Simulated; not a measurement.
# GeBaAg2Se4, a composed functional: a self-consistent calculation at fixed positions

Program: an electronic-structure code (development build), plane waves with its own PAW datasets. The cell is strained, with displaced atoms. It was generated, and needn't be a real material.

## Input

Lengths are in Å, energies in eV and positions fractional. Keys for the starting density, mixing and convergence are left out.

```yaml
crystal:
  lattice:
    - [-3.546918, 3.744316, 4.107712]
    - [3.542238, -3.697092, 4.06215]
    - [3.554301, 3.704266, -4.066153]
  atoms:
    - { symbol: Ge, position: [0.50175, 0.491532, 0.989792] }
    - { symbol: Ba, position: [0.011159, 0.99463, 0.012354] }
    - { symbol: Ag, position: [0.693957, 0.199838, 0.486946] }
    - { symbol: Ag, position: [0.280916, 0.773437, 0.483444] }
    - { symbol: Se, position: [0.861086, 0.850391, 0.388035] }
    - { symbol: Se, position: [0.478365, 0.476907, 0.621834] }
    - { symbol: Se, position: [0.152502, 0.517374, 0.991476] }
    - { symbol: Se, position: [0.533395, 0.146436, 0.98702] }
kpoints:
  mp_grid: { grid: [3, 4, 4], shift: [0.0, 0.0, 0.0] }
magnetization:
  spin_polarized: false
scf:
  occupations: { method: fermi_dirac }
  lower_state_search: "off"
hamiltonian:
  pseudopotentials: { kind: paw }
  xc:
    exchange: { pbe: { weight: 1.0, kappa: 0.896, mu: 0.1493 } }
    correlation: pbesol
basis:
  ecutwfc: 420
```

## Result

- Free energy: -47008.1040 eV per cell, -5876.0130 eV per atom (its zero depends on the PAW datasets)
- Energy extrapolated to zero smearing: -47008.1001 eV per cell
- Valence electrons: 126
- k-points at the start of the run: 26
- Spin: not polarised

Electrons near each atom are the smooth valence density's integral over a sphere (radii in Å: Ge 1.40, Ba 1.40, Ag 1.40, Se 1.40). The spheres may overlap, only waves up to 11 Å⁻¹ are summed, and the values aren't ionic charges.

| Atom | Electrons |
|---|---|
| Ge 1 | 13.20 |
| Ba 2 | 7.29 |
| Ag 3 | 17.94 |
| Ag 4 | 17.97 |
| Se 5 | 15.01 |
| Se 6 | 15.09 |
| Se 7 | 15.06 |
| Se 8 | 15.08 |

Long-wave Fourier components of the smooth valence density, as the integral over the cell of the density times exp(-iG·r), in electrons:

| h k l | d, Å | Re | Im |
|---|---|---|---|
| 1 0 0 | 5.535 | -24.9 | -0.75 |
| 0 1 -1 | 5.473 | -24.7 | -0.80 |
| 1 0 -1 | 5.361 | -7.16 | 1.58 |
| 0 1 0 | 5.354 | -8.81 | -0.11 |
| 0 0 1 | 5.143 | -7.02 | -0.28 |
| 1 -1 0 | 5.133 | -6.22 | -0.97 |
| 1 1 -1 | 4.085 | -31.9 | -0.87 |
| 1 -1 1 | 3.724 | 8.04 | 3.00 |
| 1 -1 -1 | 3.548 | 8.19 | -1.71 |
| 2 0 -1 | 3.210 | 30.1 | -35.2 |
| 1 1 0 | 3.210 | 34.4 | 38.4 |
| 1 1 -2 | 3.188 | 36.5 | 35.8 |
| 0 2 -1 | 3.183 | 34.0 | -31.2 |
| 1 0 1 | 3.070 | 5.25 | -24.9 |

This state isn't known to be the ground state.
